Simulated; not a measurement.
# Tl3S3As, r2SCAN: a self-consistent calculation at fixed positions

Program: an electronic-structure code (development build), plane waves with its own PAW datasets. The cell is a known structure type with other elements put in, then strained and with its atoms displaced. It was generated, and needn't be a real material.

## Input

Lengths are in Å, energies in eV and positions fractional. Keys for the starting density, mixing and convergence are left out.

```yaml
crystal:
  lattice:
    - [4.820655, 2.794228, 2.165655]
    - [-4.749997, 2.726724, 2.099529]
    - [-0.023131, -5.690966, 2.337433]
  atoms:
    - { symbol: Tl, position: [0.186401, 0.191844, 0.613489] }
    - { symbol: Tl, position: [0.615299, 0.211104, 0.236755] }
    - { symbol: Tl, position: [0.191782, 0.603014, 0.251024] }
    - { symbol: S, position: [0.646381, 0.633204, 0.049496] }
    - { symbol: S, position: [0.942238, 0.618512, 0.602117] }
    - { symbol: S, position: [0.651591, 0.990858, 0.632767] }
    - { symbol: As, position: [0.765105, 0.772869, 0.73184] }
kpoints:
  mp_grid: { grid: [4, 4, 4], shift: [0.0, 0.5, 0.0] }
magnetization:
  spin_polarized: false
scf:
  occupations: { method: cold, width: 0.2278 }
  lower_state_search: "off"
hamiltonian:
  pseudopotentials: { kind: paw }
  xc: r2scan
basis:
  ecutwfc: 500
```

## Result

- Free energy: -41953.6358 eV per cell, -5993.3765 eV per atom (its zero depends on the PAW datasets)
- Energy extrapolated to zero smearing: -41953.6414 eV per cell
- Valence electrons: 72
- k-points at the start of the run: 32
- Spin: not polarised

Electrons near each atom are the smooth valence density's integral over a sphere (radii in Å: Tl 1.40, S 1.32, As 1.40). The spheres may overlap, only waves up to 11 Å⁻¹ are summed, and the values aren't ionic charges.

| Atom | Electrons |
|---|---|
| Tl 1 | 11.20 |
| Tl 2 | 11.31 |
| Tl 3 | 11.23 |
| S 4 | 5.16 |
| S 5 | 6.11 |
| S 6 | 6.06 |
| As 7 | 15.54 |

Long-wave Fourier components of the smooth valence density, as its integral over the cell times exp(-iG·r), in electrons:

| h k l | d, Å | Re | Im |
|---|---|---|---|
| 0 0 1 | 5.329 | -10.7 | 3.63 |
| 1 0 0 | 5.152 | 0.01 | 9.52 |
| 0 1 0 | 5.067 | -1.99 | 6.13 |
| 1 0 -1 | 4.883 | 3.78 | -3.15 |
| 0 1 -1 | 4.821 | 5.01 | -6.44 |
| 1 -1 0 | 4.785 | 5.97 | 0.00 |
| 1 -1 1 | 3.565 | -3.78 | 26.0 |
| 1 -1 -1 | 3.555 | -1.02 | -27.0 |
| 1 1 -1 | 3.477 | -3.06 | 21.8 |
| 1 0 1 | 3.104 | -14.7 | 10.5 |
| 0 1 1 | 3.082 | -12.8 | 11.9 |
| 1 1 0 | 3.021 | -14.3 | 10.9 |
| 1 0 -2 | 2.928 | 0.59 | -4.95 |
| 0 1 -2 | 2.917 | 2.83 | -3.18 |

This state isn't known to be the ground state.
